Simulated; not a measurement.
# Ru2S2, ωPBEh: a self-consistent calculation at fixed positions

Program: an electronic-structure code (development build), plane waves with its own PAW datasets. The cell is a known structure type with other elements put in, at an estimated volume. It was generated, and needn't be a real material.

## Input

Lengths are in Å, energies in eV and positions fractional. Keys for the starting density, mixing and convergence are left out.

```yaml
crystal:
  lattice:
    - [1.798334, 3.114802, 0.0]
    - [-1.798334, 3.114802, 0.0]
    - [0.0, 0.0, 5.23777]
  atoms:
    - { symbol: Ru, position: [0.0, 0.0, 0.0], spin: 1.4 }
    - { symbol: Ru, position: [0.0, 0.0, 0.5], spin: -1.4 }
    - { symbol: S, position: [0.3333, 0.3334, 0.25], spin: 0.0 }
    - { symbol: S, position: [0.6666, 0.6667, 0.75], spin: 0.0 }
  symmetry: { detect: false, time_reversal: true }
kpoints:
  mp_grid: { grid: [4, 4, 2], shift: [0, 0, 0] }
magnetization:
  spin_polarized: true
scf:
  occupations: { method: methfessel_paxton, width: 0.1007 }
hamiltonian:
  pseudopotentials: { kind: paw }
  xc: wpbeh
basis:
  ecutwfc: 420
```

## Result

The hybrid ran on the mesh above. Its free energy and density were then corrected to a 6×6×4 mesh, by adding the change that a PBE run showed between the two meshes.

- Free energy: -13563.8664 eV per cell, -3390.9666 eV per atom (its zero depends on the PAW datasets)
- Valence electrons: 44
- k-points at the start of the run: 20
- Spin: collinear
- Total spin moment of the cell: about -0.1 μB

Electrons near each atom are the smooth valence density's integral over a sphere (radii in Å: Ru 1.40, S 1.32). The spheres may overlap, only waves up to 11 Å⁻¹ are summed, and the values aren't ionic charges. The spin moments are the program's own, from other spheres that don't overlap.

| Atom | Electrons | Spin moment, μB |
|---|---|---|
| Ru 1 | 15.39 | -0.04 |
| Ru 2 | 15.39 | -0.04 |
| S 3 | 5.64 | 0.01 |
| S 4 | 5.64 | 0.01 |

Long-wave Fourier components of the smooth valence density, as its integral over the cell times exp(-iG·r), in electrons:

| h k l | d, Å | Re | Im |
|---|---|---|---|
| 0 1 0 | 3.115 | 17.2 | 0.00 |
| 1 0 0 | 3.115 | 17.2 | 0.00 |
| 1 1 0 | 3.115 | 17.2 | 0.00 |
| 0 1 1 | 2.677 | -3.54 | 0.00 |
| 0 1 -1 | 2.677 | 3.54 | 0.00 |
| 1 0 1 | 2.677 | -3.54 | 0.00 |
| 1 0 -1 | 2.677 | 3.54 | 0.00 |
| 1 1 1 | 2.677 | 3.54 | 0.00 |
| 1 1 -1 | 2.677 | -3.54 | 0.00 |
| 0 0 2 | 2.619 | 13.0 | 0.00 |
| 0 1 2 | 2.005 | 12.4 | 0.00 |
| 0 1 -2 | 2.005 | 12.4 | 0.00 |
| 1 0 2 | 2.005 | 12.4 | 0.00 |
| 1 0 -2 | 2.005 | 12.4 | 0.00 |

This state isn't known to be the ground state.
